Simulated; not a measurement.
# TaF6Ag, r2SCAN: a self-consistent calculation at fixed positions

Program: an electronic-structure code (development build), plane waves with its own PAW datasets. The system is an isolated atom, molecule or cluster in a periodic box.

## Input

Lengths are in Å, energies in eV and positions fractional. Keys for the starting density, mixing and convergence are left out.

```yaml
crystal:
  lattice:
    - [16.552948, 0.0, 0.0]
    - [0.0, 14.029585, 0.0]
    - [0.0, 0.0, 13.802867]
  atoms:
    - { symbol: Ta, position: [0.438732026, 0.487682389, 0.496772403] }
    - { symbol: F, position: [0.447924193, 0.601674121, 0.428315487] }
    - { symbol: F, position: [0.337604319, 0.452776858, 0.459161358] }
    - { symbol: F, position: [0.440396151, 0.398325879, 0.590646317] }
    - { symbol: F, position: [0.494891842, 0.416541727, 0.404868537] }
    - { symbol: F, position: [0.392632575, 0.564778818, 0.595131463] }
    - { symbol: F, position: [0.544980853, 0.520614404, 0.550507512] }
    - { symbol: Ag, position: [0.662395681, 0.545509068, 0.515676267] }
kpoints:
  mp_grid: { grid: [1, 1, 1], shift: [0.0, 0.0, 0.0] }
magnetization:
  spin_polarized: false
scf:
  occupations: { method: fermi_dirac, width: 0.0548 }
  lower_state_search: "off"
hamiltonian:
  pseudopotentials: { kind: paw }
  xc: r2scan
basis:
  ecutwfc: 500
```

## Result

- Free energy: -22410.2422 eV per cell, -2801.2803 eV per atom (its zero depends on the PAW datasets)
- Energy extrapolated to zero smearing: -22410.2422 eV per cell
- Valence electrons: 74
- k-points at the start of the run: 1
- Spin: not polarised

Electrons near each atom are the smooth valence density's integral over a sphere (radii in Å: Ta 1.40, F 0.96, Ag 1.40). The spheres may overlap, only waves up to 11 Å⁻¹ are summed, and the values aren't ionic charges.

| Atom | Electrons |
|---|---|
| Ta 1 | 12.70 |
| F 2 | 6.79 |
| F 3 | 6.80 |
| F 4 | 6.83 |
| F 5 | 6.79 |
| F 6 | 6.78 |
| F 7 | 6.81 |
| Ag 8 | 17.79 |

Long-wave Fourier components of the smooth valence density, as its integral over the cell times exp(-iG·r), in electrons:

| h k l | d, Å | Re | Im |
|---|---|---|---|
| 1 0 0 | 16.553 | -57.4 | -2.81 |
| 0 1 0 | 14.030 | -67.1 | 2.29 |
| 0 0 1 | 13.803 | -67.6 | 2.72 |
| 1 1 0 | 10.703 | 46.5 | 1.38 |
| 1 -1 0 | 10.703 | 56.8 | 2.09 |
| 1 0 1 | 10.601 | 51.0 | -0.40 |
| 1 0 -1 | 10.601 | 52.8 | 2.92 |
| 0 1 1 | 9.839 | 60.7 | -5.36 |
| 0 1 -1 | 9.839 | 62.3 | 0.11 |
| 1 1 1 | 8.458 | -40.6 | 1.74 |
| 1 1 -1 | 8.458 | -43.0 | -1.01 |
| 1 -1 1 | 8.458 | -51.2 | 0.98 |
| 1 -1 -1 | 8.458 | -52.9 | -3.40 |
| 2 0 0 | 8.277 | 22.0 | 10.8 |

This state isn't known to be the ground state.
